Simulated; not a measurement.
# Se6N4Ge4, BLYP: a self-consistent calculation at fixed positions

Program: an electronic-structure code (development build), plane waves with its own PAW datasets. The cell is a known structure type with other elements put in, at an estimated volume. It was generated, and needn't be a real material.

## Input

Lengths are in Å, energies in eV and positions fractional. Keys for the starting density, mixing and convergence are left out.

```yaml
crystal:
  lattice:
    - [8.826967, 0.0, 0.0]
    - [0.0, 3.713169, 0.0]
    - [-3.715739, 0.0, 8.524038]
  atoms:
    - { symbol: Se, position: [0.0287, 0.25, 0.1739] }
    - { symbol: Se, position: [0.9713, 0.75, 0.8261] }
    - { symbol: "N", position: [0.0715, 0.25, 0.6764] }
    - { symbol: "N", position: [0.9285, 0.75, 0.3236] }
    - { symbol: "N", position: [0.183, 0.25, 0.0003] }
    - { symbol: "N", position: [0.817, 0.75, 0.9997] }
    - { symbol: Ge, position: [0.2468, 0.25, 0.8472] }
    - { symbol: Ge, position: [0.7532, 0.75, 0.1528] }
    - { symbol: Ge, position: [0.4218, 0.25, 0.4455] }
    - { symbol: Ge, position: [0.5782, 0.75, 0.5545] }
    - { symbol: Se, position: [0.6143, 0.25, 0.8558] }
    - { symbol: Se, position: [0.3857, 0.75, 0.1442] }
    - { symbol: Se, position: [0.8123, 0.25, 0.4416] }
    - { symbol: Se, position: [0.1877, 0.75, 0.5584] }
kpoints:
  mp_grid: { grid: [3, 5, 2], shift: [0.5, 0.5, 0.5] }
magnetization:
  spin_polarized: false
scf:
  occupations: { method: fermi_dirac, width: 0.0559 }
  lower_state_search: "off"
hamiltonian:
  pseudopotentials: { kind: paw }
  xc: blyp
basis:
  ecutwfc: 420
```

## Result

- Free energy: -51623.7408 eV per cell, -3687.4101 eV per atom (its zero depends on the PAW datasets)
- Energy extrapolated to zero smearing: -51623.6931 eV per cell
- Valence electrons: 172
- k-points at the start of the run: 9
- Spin: not polarised

Electrons near each atom are the smooth valence density's integral over a sphere (radii in Å: Se 1.40, N 1.02, Ge 1.40). The spheres may overlap, only waves up to 11 Å⁻¹ are summed, and the values aren't ionic charges.

| Atom | Electrons |
|---|---|
| Se 1 | 14.59 |
| Se 2 | 14.59 |
| N 3 | 4.68 |
| N 4 | 4.68 |
| N 5 | 4.68 |
| N 6 | 4.68 |
| Ge 7 | 13.95 |
| Ge 8 | 13.95 |
| Ge 9 | 12.88 |
| Ge 10 | 12.88 |
| Se 11 | 14.65 |
| Se 12 | 14.65 |
| Se 13 | 14.65 |
| Se 14 | 14.65 |

Long-wave Fourier components of the smooth valence density, as its integral over the cell times exp(-iG·r), in electrons:

| h k l | d, Å | Re | Im |
|---|---|---|---|
| 0 0 1 | 8.524 | -0.15 | 0.00 |
| 1 0 0 | 8.092 | 8.18 | 0.00 |
| 1 0 -1 | 7.570 | 0.54 | 0.00 |
| 1 0 1 | 4.962 | 19.4 | 0.00 |
| 1 0 -2 | 4.605 | -8.21 | 0.00 |
| 2 0 -1 | 4.399 | -33.7 | 0.00 |
| 0 0 2 | 4.262 | 11.2 | 0.00 |
| 2 0 0 | 4.046 | -0.93 | 0.00 |
| 2 0 -2 | 3.785 | -7.88 | 0.00 |
| 0 1 1 | 3.404 | 5.84 | 0.00 |
| 0 1 -1 | 3.404 | -5.84 | 0.00 |
| 1 1 0 | 3.375 | -7.33 | 0.00 |
| 1 -1 0 | 3.375 | 7.33 | 0.00 |
| 1 1 -1 | 3.334 | 4.54 | 0.00 |

This state isn't known to be the ground state.
